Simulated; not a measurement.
# Au2Ag2Te8, PBE: a self-consistent calculation at fixed positions

Program: an electronic-structure code (development build), plane waves with its own PAW datasets. The cell is disordered. It was generated, and needn't be a real material.

## Input

Lengths are in Å, energies in eV and positions fractional. Keys for the starting density, mixing and convergence are left out.

```yaml
crystal:
  lattice:
    - [5.331049, -0.090459, 0.254397]
    - [-1.175259, 8.582853, 0.081493]
    - [1.456883, 0.17232, 8.334438]
  atoms:
    - { symbol: Au, position: [0.498597, 0.59372, 0.985458] }
    - { symbol: Au, position: [0.818376, 0.02524, 0.974552] }
    - { symbol: Ag, position: [0.182393, 0.145327, 0.248725] }
    - { symbol: Ag, position: [0.061188, 0.447199, 0.748239] }
    - { symbol: Te, position: [0.635997, 0.607289, 0.539203] }
    - { symbol: Te, position: [0.98259, 0.732789, 0.131149] }
    - { symbol: Te, position: [0.467254, 0.855244, 0.317863] }
    - { symbol: Te, position: [0.805762, 0.359082, 0.127739] }
    - { symbol: Te, position: [0.447902, 0.243301, 0.872129] }
    - { symbol: Te, position: [0.950473, 0.935993, 0.604766] }
    - { symbol: Te, position: [0.174708, 0.5025, 0.358596] }
    - { symbol: Te, position: [0.652434, 0.217092, 0.49105] }
kpoints:
  mp_grid: { grid: [4, 2, 2], shift: [0.0, 0.5, 0.0] }
magnetization:
  spin_polarized: false
scf:
  occupations: { method: fermi_dirac }
  lower_state_search: "off"
hamiltonian:
  pseudopotentials: { kind: paw }
  xc: pbe
basis:
  ecutwfc: 420
```

## Result

- Free energy: -97314.4717 eV per cell, -8109.5393 eV per atom (its zero depends on the PAW datasets)
- Energy extrapolated to zero smearing: -97314.3222 eV per cell
- Valence electrons: 204
- k-points at the start of the run: 8
- Spin: not polarised

Electrons near each atom are the smooth valence density's integral over a sphere (radii in Å: Au 1.40, Ag 1.40, Te 1.40). The spheres may overlap, only waves up to 11 Å⁻¹ are summed, and the values aren't ionic charges.

| Atom | Electrons |
|---|---|
| Au 1 | 17.59 |
| Au 2 | 17.58 |
| Ag 3 | 17.80 |
| Ag 4 | 17.78 |
| Te 5 | 13.90 |
| Te 6 | 13.88 |
| Te 7 | 13.88 |
| Te 8 | 13.90 |
| Te 9 | 13.88 |
| Te 10 | 13.88 |
| Te 11 | 13.92 |
| Te 12 | 13.88 |

Long-wave Fourier components of the smooth valence density, as its integral over the cell times exp(-iG·r), in electrons:

| h k l | d, Å | Re | Im |
|---|---|---|---|
| 0 1 0 | 8.556 | -14.1 | -12.0 |
| 0 0 1 | 8.251 | 9.65 | -19.3 |
| 0 1 1 | 6.064 | 6.57 | -14.2 |
| 0 1 -1 | 5.822 | -8.74 | 4.67 |
| 1 0 0 | 5.144 | 7.16 | 12.9 |
| 1 0 1 | 4.879 | -12.3 | 5.12 |
| 1 -1 0 | 4.750 | 10.1 | 12.6 |
| 1 -1 1 | 4.486 | 4.61 | 10.8 |
| 0 2 0 | 4.278 | 11.0 | -12.2 |
| 1 1 0 | 4.132 | 4.39 | 8.34 |
| 0 0 2 | 4.126 | 11.0 | -0.27 |
| 1 1 1 | 4.027 | -14.9 | 9.27 |
| 1 0 -1 | 3.986 | 13.5 | 5.57 |
| 0 2 1 | 3.863 | -10.1 | 11.6 |

This state isn't known to be the ground state.
